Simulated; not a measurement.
# ScSe, r2SCAN: a self-consistent calculation at fixed positions

Program: an electronic-structure code (development build), plane waves with its own PAW datasets. The cell is a known structure type with other elements put in, then strained and with its atoms displaced. It was generated, and needn't be a real material.

## Input

Lengths are in Å, energies in eV and positions fractional. Keys for the starting density, mixing and convergence are left out.

```yaml
crystal:
  lattice:
    - [-0.006653, 2.927166, 2.92483]
    - [2.924816, -0.009304, 2.927481]
    - [2.921058, 2.926059, -0.005546]
  atoms:
    - { symbol: Sc, position: [0.536021, 0.504757, 0.51087] }
    - { symbol: Se, position: [0.935474, 0.042873, 0.988721] }
kpoints:
  mp_grid: { grid: [5, 5, 5], shift: [0.0, 0.0, 0.0] }
magnetization:
  spin_polarized: false
scf:
  occupations: { method: fermi_dirac, width: 0.0355 }
  lower_state_search: "off"
hamiltonian:
  pseudopotentials: { kind: paw }
  xc: r2scan
basis:
  ecutwfc: 500
```

## Result

- Free energy: -7621.7398 eV per cell, -3810.8699 eV per atom (its zero depends on the PAW datasets)
- Energy extrapolated to zero smearing: -7621.7372 eV per cell
- Valence electrons: 27
- k-points at the start of the run: 63
- Spin: not polarised

Electrons near each atom are the smooth valence density's integral over a sphere (radii in Å: Sc 1.40, Se 1.40). The spheres may overlap, only waves up to 11 Å⁻¹ are summed, and the values aren't ionic charges.

| Atom | Electrons |
|---|---|
| Sc 1 | 9.37 |
| Se 2 | 15.16 |

Long-wave Fourier components of the smooth valence density, as the integral over the cell of the density times exp(-iG·r), in electrons:

| h k l | d, Å | Re | Im |
|---|---|---|---|
| 0 1 0 | 3.388 | 4.47 | -2.96 |
| 1 0 0 | 3.384 | 4.09 | 6.26 |
| 0 0 1 | 3.382 | 4.88 | 1.32 |
| 1 1 1 | 3.374 | 4.99 | 4.67 |
| 1 0 1 | 2.931 | 15.4 | 3.10 |
| 1 1 0 | 2.929 | 16.6 | -0.13 |
| 0 1 1 | 2.926 | 16.6 | -2.71 |
| 0 1 -1 | 2.075 | 11.9 | -2.52 |
| 1 -1 0 | 2.075 | 10.5 | 4.18 |
| 1 0 -1 | 2.071 | 11.9 | 1.96 |
| 1 2 1 | 2.069 | 12.1 | -2.00 |
| 2 1 1 | 2.069 | 10.2 | 2.36 |
| 1 1 2 | 2.067 | 11.7 | 0.56 |
| 1 -1 1 | 1.770 | 1.68 | 5.42 |

This state isn't known to be the ground state.
